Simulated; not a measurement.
# Al10C10Mg5, a composed functional: a self-consistent calculation at fixed positions

Program: an electronic-structure code (development build), plane waves with its own PAW datasets. The cell is a slab in vacuum. It was generated, and needn't be a real material.

## Input

Lengths are in Å, energies in eV and positions fractional. Keys for the starting density, mixing and convergence are left out.

```yaml
crystal:
  lattice:
    - [6.88891, 0.0, 0.0]
    - [-1.046553, -3.209949, 0.0]
    - [0.0, 0.0, 28.83781612]
  atoms:
    - { symbol: Al, position: [0.524382, 0.388202, 0.34322723] }
    - { symbol: Al, position: [0.762979, 0.033704, 0.42674736] }
    - { symbol: Al, position: [0.93324, 0.702053, 0.520622] }
    - { symbol: Al, position: [0.163939, 0.292135, 0.60877626] }
    - { symbol: Al, position: [0.356409, 0.893618, 0.69658491] }
    - { symbol: Al, position: [0.797809, 0.983922, 0.35176976] }
    - { symbol: Al, position: [0.997573, 0.692592, 0.43818496] }
    - { symbol: Al, position: [0.199344, 0.299291, 0.52951799] }
    - { symbol: Al, position: [0.403981, 0.890823, 0.61888859] }
    - { symbol: Al, position: [0.636201, 0.546553, 0.70524814] }
    - { symbol: C, position: [0.820385, 0.526268, 0.30837211] }
    - { symbol: C, position: [0.025278, 0.176199, 0.40145049] }
    - { symbol: C, position: [0.233038, 0.791393, 0.4862473] }
    - { symbol: C, position: [0.442577, 0.387987, 0.57629268] }
    - { symbol: C, position: [0.64742, 0.062393, 0.67164462] }
    - { symbol: C, position: [0.309351, 0.286801, 0.29475186] }
    - { symbol: C, position: [0.511571, 0.909794, 0.38508252] }
    - { symbol: C, position: [0.726862, 0.560022, 0.46539176] }
    - { symbol: C, position: [0.908787, 0.139585, 0.55481252] }
    - { symbol: C, position: [0.141685, 0.793637, 0.64535948] }
    - { symbol: Mg, position: [0.15431, 0.742075, 0.34765289] }
    - { symbol: Mg, position: [0.390763, 0.357169, 0.43998751] }
    - { symbol: Mg, position: [0.566279, 0.969804, 0.5252671] }
    - { symbol: Mg, position: [0.779054, 0.557114, 0.61540261] }
    - { symbol: Mg, position: [0.994628, 0.259205, 0.70389779] }
kpoints:
  mp_grid: { grid: [3, 6, 1], shift: [0.5, 0.5, 0.0] }
magnetization:
  spin_polarized: false
scf:
  occupations: { method: fermi_dirac }
  lower_state_search: "off"
hamiltonian:
  pseudopotentials: { kind: paw }
  xc: { exchange: rpbe, correlation: lda }
efield:
  axis: 3
  dipole_correction: true
  amplitude: 0.25
basis:
  ecutwfc: 420
```

## Result

- Free energy: -17788.7095 eV per cell, -711.5484 eV per atom (its zero depends on the PAW datasets)
- Energy extrapolated to zero smearing: -17788.5563 eV per cell
- Valence electrons: 120
- k-points at the start of the run: 9
- Spin: not polarised

Electrons near each atom are the smooth valence density's integral over a sphere (radii in Å: Al 1.40, C 1.06, Mg 1.40). The spheres may overlap, only waves up to 11 Å⁻¹ are summed, and the values aren't ionic charges.

| Atom | Electrons |
|---|---|
| Al 1 | 2.90 |
| Al 2 | 3.62 |
| Al 3 | 3.21 |
| Al 4 | 3.17 |
| Al 5 | 2.65 |
| Al 6 | 3.01 |
| Al 7 | 3.41 |
| Al 8 | 3.06 |
| Al 9 | 3.27 |
| Al 10 | 2.70 |
| C 11 | 3.51 |
| C 12 | 4.11 |
| C 13 | 3.92 |
| C 14 | 3.96 |
| C 15 | 4.03 |
| C 16 | 3.29 |
| C 17 | 3.93 |
| C 18 | 4.06 |
| C 19 | 4.01 |
| C 20 | 4.08 |
| Mg 21 | 9.00 |
| Mg 22 | 9.09 |
| Mg 23 | 9.02 |
| Mg 24 | 8.98 |
| Mg 25 | 8.87 |

Long-wave Fourier components of the smooth valence density, as its integral over the cell times exp(-iG·r), in electrons:

| h k l | d, Å | Re | Im |
|---|---|---|---|
| 0 0 1 | 28.838 | -84.0 | 5.12 |
| 0 0 2 | 14.419 | 14.5 | -1.43 |
| 0 0 3 | 9.613 | 22.4 | -5.34 |
| 0 0 4 | 7.210 | -11.3 | 4.63 |
| 1 0 0 | 6.550 | 0.44 | 0.37 |
| 1 0 1 | 6.387 | -5.32 | 3.20 |
| 1 0 -1 | 6.387 | 14.9 | -4.80 |
| 1 0 2 | 5.963 | -1.14 | -0.30 |
| 1 0 -2 | 5.963 | -25.9 | 3.24 |
| 0 0 5 | 5.768 | -9.83 | 1.99 |
| 1 0 3 | 5.413 | 6.75 | -4.14 |
| 1 0 -3 | 5.413 | 21.4 | 1.57 |
| 1 0 4 | 4.848 | -3.81 | 1.82 |
| 1 0 -4 | 4.848 | -6.66 | -1.80 |

This state isn't known to be the ground state.
